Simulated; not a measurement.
# Y4Ir4Pb2, PBE: a self-consistent calculation at fixed positions

Program: an electronic-structure code (development build), plane waves with its own PAW datasets. The cell is a known structure type with other elements put in, then strained and with its atoms displaced. It was generated, and needn't be a real material.

## Input

Lengths are in Å, energies in eV and positions fractional. Keys for the starting density, mixing and convergence are left out.

```yaml
crystal:
  lattice:
    - [7.477912, -0.03381, 0.081135]
    - [-0.03381, 7.728041, -0.102833]
    - [0.038021, -0.048189, 3.708026]
  atoms:
    - { symbol: "Y", position: [0.166455, 0.657701, 0.513122] }
    - { symbol: "Y", position: [0.317801, 0.173994, 0.487989] }
    - { symbol: "Y", position: [0.827729, 0.342703, 0.476235] }
    - { symbol: "Y", position: [0.674463, 0.838368, 0.490021] }
    - { symbol: Ir, position: [0.360167, 0.866133, 0.018304] }
    - { symbol: Ir, position: [0.116463, 0.374647, 0.967654] }
    - { symbol: Ir, position: [0.654705, 0.135411, 0.017856] }
    - { symbol: Ir, position: [0.871429, 0.622106, 0.031029] }
    - { symbol: Pb, position: [0.012169, 0.984277, 0.018831] }
    - { symbol: Pb, position: [0.496328, 0.512763, 0.063271] }
kpoints:
  mp_grid: { grid: [3, 3, 5], shift: [0.0, 0.5, 0.0] }
magnetization:
  spin_polarized: false
scf:
  occupations: { method: fermi_dirac }
  lower_state_search: "off"
hamiltonian:
  pseudopotentials: { kind: paw }
  xc: pbe
basis:
  ecutwfc: 420
```

## Result

- Free energy: -86953.8130 eV per cell, -8695.3813 eV per atom (its zero depends on the PAW datasets)
- Energy extrapolated to zero smearing: -86953.7109 eV per cell
- Valence electrons: 140
- k-points at the start of the run: 23
- Spin: not polarised

Electrons near each atom are the smooth valence density's integral over a sphere (radii in Å: Y 1.40, Ir 1.40, Pb 1.40). The spheres may overlap, only waves up to 11 Å⁻¹ are summed, and the values aren't ionic charges.

| Atom | Electrons |
|---|---|
| Y 1 | 9.10 |
| Y 2 | 8.97 |
| Y 3 | 9.15 |
| Y 4 | 9.00 |
| Ir 5 | 16.01 |
| Ir 6 | 16.11 |
| Ir 7 | 15.99 |
| Ir 8 | 16.13 |
| Pb 9 | 12.16 |
| Pb 10 | 12.13 |

Long-wave Fourier components of the smooth valence density, as its integral over the cell times exp(-iG·r), in electrons:

| h k l | d, Å | Re | Im |
|---|---|---|---|
| 0 1 0 | 7.726 | -2.64 | 1.56 |
| 1 0 0 | 7.476 | 4.54 | 0.46 |
| 1 -1 0 | 5.396 | -14.4 | 0.67 |
| 1 1 0 | 5.350 | -9.46 | -1.68 |
| 0 2 0 | 3.863 | 3.43 | 0.93 |
| 2 0 0 | 3.738 | -3.00 | -0.94 |
| 0 0 1 | 3.706 | 38.6 | -8.59 |
| 1 -2 0 | 3.444 | -12.4 | -2.13 |
| 1 2 0 | 3.420 | 16.7 | 2.18 |
| 0 1 -1 | 3.376 | -1.90 | 1.03 |
| 2 -1 0 | 3.376 | 10.0 | -4.43 |
| 2 1 0 | 3.354 | -19.6 | 0.86 |
| 1 0 1 | 3.349 | 6.44 | 4.59 |
| 0 1 1 | 3.308 | 2.56 | 1.71 |

This state isn't known to be the ground state.
